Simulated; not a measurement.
# F12Mo4, a composed functional: a self-consistent calculation at fixed positions

Program: an electronic-structure code (development build), plane waves with its own PAW datasets. The cell is a slab in vacuum. It was generated, and needn't be a real material.

## Input

Lengths are in Å, energies in eV and positions fractional. Keys for the starting density, mixing and convergence are left out.

```yaml
crystal:
  lattice:
    - [5.22647, 0.0, 0.0]
    - [2.581071, 4.560739, 0.0]
    - [0.0, 0.0, 25.71467617]
  atoms:
    - { symbol: F, position: [0.575412, 0.911651, 0.42813412] }
    - { symbol: F, position: [0.96205, 0.288198, 0.61047278] }
    - { symbol: F, position: [0.354916, 0.588768, 0.42440832] }
    - { symbol: F, position: [0.721245, 0.873811, 0.62443063] }
    - { symbol: F, position: [0.920238, 0.34772, 0.41877323] }
    - { symbol: F, position: [0.31404, 0.653222, 0.60840813] }
    - { symbol: F, position: [0.585354, 0.317885, 0.33289578] }
    - { symbol: F, position: [0.030983, 0.552431, 0.52414004] }
    - { symbol: F, position: [0.872766, 0.703383, 0.33055054] }
    - { symbol: F, position: [0.258457, 0.976819, 0.51988783] }
    - { symbol: F, position: [0.268676, 0.897046, 0.33196588] }
    - { symbol: F, position: [0.632786, 0.261593, 0.51465161] }
    - { symbol: Mo, position: [0.341621, 0.269297, 0.468018] }
    - { symbol: Mo, position: [0.650523, 0.556289, 0.66944946] }
    - { symbol: Mo, position: [0.627196, 0.597189, 0.38035494] }
    - { symbol: Mo, position: [0.988687, 0.922795, 0.5562948] }
kpoints:
  mp_grid: { grid: [4, 4, 1], shift: [0.5, 0.5, 0.0] }
magnetization:
  spin_polarized: false
scf:
  occupations: { method: fermi_dirac }
  lower_state_search: "off"
hamiltonian:
  pseudopotentials: { kind: paw }
  xc: { exchange: rpw86, correlation: lda }
efield:
  axis: 3
  dipole_correction: true
basis:
  ecutwfc: 420
```

## Result

- Free energy: -30064.0560 eV per cell, -1879.0035 eV per atom (its zero depends on the PAW datasets)
- Energy extrapolated to zero smearing: -30063.6673 eV per cell
- Valence electrons: 140
- k-points at the start of the run: 8
- Spin: not polarised

Electrons near each atom are the smooth valence density's integral over a sphere (radii in Å: F 0.96, Mo 1.40). The spheres may overlap, only waves up to 11 Å⁻¹ are summed, and the values aren't ionic charges.

| Atom | Electrons |
|---|---|
| F 1 | 6.81 |
| F 2 | 6.66 |
| F 3 | 6.84 |
| F 4 | 6.66 |
| F 5 | 6.84 |
| F 6 | 6.69 |
| F 7 | 6.60 |
| F 8 | 6.74 |
| F 9 | 6.58 |
| F 10 | 6.80 |
| F 11 | 6.58 |
| F 12 | 6.77 |
| Mo 13 | 12.76 |
| Mo 14 | 12.14 |
| Mo 15 | 13.35 |
| Mo 16 | 12.70 |

Long-wave Fourier components of the smooth valence density, as the integral over the cell of the density times exp(-iG·r), in electrons:

| h k l | d, Å | Re | Im |
|---|---|---|---|
| 0 0 1 | 25.715 | -109 | -6.92 |
| 0 0 2 | 12.857 | 40.1 | 7.51 |
| 0 0 3 | 8.572 | 14.2 | -1.44 |
| 0 0 4 | 6.429 | -24.4 | -4.84 |
| 0 0 5 | 5.143 | 3.70 | 4.73 |
| 0 1 0 | 4.561 | -14.0 | 9.80 |
| 1 0 0 | 4.549 | -9.99 | 9.16 |
| 1 1 0 | 4.521 | 7.85 | -12.0 |
| 0 1 1 | 4.491 | 6.07 | -1.48 |
| 0 1 -1 | 4.491 | 8.33 | -4.54 |
| 1 0 1 | 4.479 | 1.12 | 7.89 |
| 1 0 -1 | 4.479 | 8.80 | -10.5 |
| 1 1 1 | 4.453 | -3.80 | 8.27 |
| 1 1 -1 | 4.453 | -5.19 | 0.79 |

This state isn't known to be the ground state.
